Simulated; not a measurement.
# SH2, r2SCAN: a self-consistent calculation at fixed positions

Program: an electronic-structure code (development build), plane waves with its own PAW datasets. The system is an isolated atom, molecule or cluster in a periodic box.

## Input

Lengths are in Å, energies in eV and positions fractional. Keys for the starting density, mixing and convergence are left out.

```yaml
crystal:
  lattice:
    - [10.095541, 0.0, 0.0]
    - [0.0, 8.501681, 0.0]
    - [0.0, 0.0, 8.730153]
  atoms:
    - { symbol: S, position: [0.50272072, 0.475969805, 0.548488994] }
    - { symbol: H, position: [0.390445649, 0.463644793, 0.451511006] }
    - { symbol: H, position: [0.609554351, 0.536355207, 0.458629686] }
kpoints:
  mp_grid: { grid: [1, 1, 1], shift: [0.0, 0.0, 0.0] }
magnetization:
  spin_polarized: false
scf:
  occupations: { method: fermi_dirac }
  lower_state_search: "off"
hamiltonian:
  pseudopotentials: { kind: paw }
  xc: r2scan
basis:
  ecutwfc: 500
```

## Result

- Free energy: -937.6501 eV per cell, -312.5500 eV per atom (its zero depends on the PAW datasets)
- Energy extrapolated to zero smearing: -937.6501 eV per cell
- Valence electrons: 8
- k-points at the start of the run: 1
- Spin: not polarised

Electrons near each atom are the smooth valence density's integral over a sphere (radii in Å: S 1.32, H 0.66). The spheres may overlap, only waves up to 11 Å⁻¹ are summed, and the values aren't ionic charges.

| Atom | Electrons |
|---|---|
| S 1 | 5.47 |
| H 2 | 0.68 |
| H 3 | 0.67 |

Long-wave Fourier components of the smooth valence density, as its integral over the cell times exp(-iG·r), in electrons:

| h k l | d, Å | Re | Im |
|---|---|---|---|
| 1 0 0 | 10.095 | -7.13 | 0.10 |
| 0 0 1 | 8.730 | -6.96 | 1.23 |
| 0 1 0 | 8.502 | -7.07 | -0.83 |
| 1 0 1 | 6.604 | 6.16 | -1.31 |
| 1 0 -1 | 6.604 | 6.23 | 1.12 |
| 1 1 0 | 6.503 | 6.15 | 0.69 |
| 1 -1 0 | 6.503 | 6.45 | -0.85 |
| 0 1 1 | 6.091 | 6.35 | -0.33 |
| 0 1 -1 | 6.091 | 5.98 | 1.78 |
| 1 1 1 | 5.215 | -5.48 | 0.53 |
| 1 1 -1 | 5.215 | -5.20 | -1.72 |
| 1 -1 1 | 5.215 | -5.42 | 1.73 |
| 1 -1 -1 | 5.215 | -5.82 | -0.24 |
| 2 0 0 | 5.048 | 5.02 | -0.16 |

This state isn't known to be the ground state.
